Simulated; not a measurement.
# Cs2Hg2Br6, PBE: a self-consistent calculation at fixed positions

Program: an electronic-structure code (development build), plane waves with its own PAW datasets. The cell is a slab in vacuum. It was generated, and needn't be a real material.

## Input

Lengths are in Å, energies in eV and positions fractional. Keys for the starting density, mixing and convergence are left out.

```yaml
crystal:
  lattice:
    - [5.761774, 0.0, 0.0]
    - [0.021886, -5.675172, 0.0]
    - [0.0, 0.0, 24.94443989]
  atoms:
    - { symbol: Cs, position: [0.033008, 0.941068, 0.44533997] }
    - { symbol: Cs, position: [0.076535, 0.887916, 0.67678718] }
    - { symbol: Hg, position: [0.500708, 0.476043, 0.32634243] }
    - { symbol: Hg, position: [0.552812, 0.422685, 0.55622912] }
    - { symbol: Br, position: [0.522746, 0.97641, 0.32321282] }
    - { symbol: Br, position: [0.55362, 0.915967, 0.55884903] }
    - { symbol: Br, position: [0.010986, 0.501974, 0.32461328] }
    - { symbol: Br, position: [0.04134, 0.417803, 0.55924821] }
    - { symbol: Br, position: [0.53317, 0.458017, 0.4455791] }
    - { symbol: Br, position: [0.573772, 0.37604, 0.67461218] }
kpoints:
  mp_grid: { grid: [3, 3, 1], shift: [0.5, 0.0, 0.0] }
magnetization:
  spin_polarized: false
scf:
  occupations: { method: fermi_dirac }
hamiltonian:
  pseudopotentials: { kind: paw }
  xc: pbe
basis:
  ecutwfc: 420
```

## Result

- Free energy: -55676.8145 eV per cell, -5567.6814 eV per atom (its zero depends on the PAW datasets)
- Energy extrapolated to zero smearing: -55676.7680 eV per cell
- Valence electrons: 100
- k-points at the start of the run: 5
- Spin: not polarised

Electrons near each atom are the smooth valence density's integral over a sphere (radii in Å: Cs 1.40, Hg 1.40, Br 1.40). The spheres may overlap, only waves up to 11 Å⁻¹ are summed, and the values aren't ionic charges.

| Atom | Electrons |
|---|---|
| Cs 1 | 6.67 |
| Cs 2 | 6.66 |
| Hg 3 | 18.35 |
| Hg 4 | 18.38 |
| Br 5 | 5.97 |
| Br 6 | 6.03 |
| Br 7 | 5.97 |
| Br 8 | 6.02 |
| Br 9 | 6.02 |
| Br 10 | 6.01 |

Long-wave Fourier components of the smooth valence density, as its integral over the cell times exp(-iG·r), in electrons:

| h k l | d, Å | Re | Im |
|---|---|---|---|
| 0 0 1 | 24.944 | -68.8 | -9.39 |
| 0 0 2 | 12.472 | 8.15 | 2.29 |
| 0 0 3 | 8.315 | 22.7 | 18.1 |
| 0 0 4 | 6.236 | -6.69 | -32.3 |
| 1 0 0 | 5.762 | -32.0 | 5.97 |
| 0 1 0 | 5.675 | -30.9 | -8.71 |
| 1 0 1 | 5.614 | 20.6 | 4.16 |
| 1 0 -1 | 5.614 | 23.4 | -15.2 |
| 0 1 1 | 5.534 | 22.7 | 17.5 |
| 0 1 -1 | 5.534 | 19.7 | -2.71 |
| 1 0 2 | 5.231 | 1.06 | 1.01 |
| 1 0 -2 | 5.231 | -5.50 | 7.58 |
| 0 1 2 | 5.166 | -6.14 | -8.62 |
| 0 1 -2 | 5.166 | 2.13 | -0.25 |

This state isn't known to be the ground state.
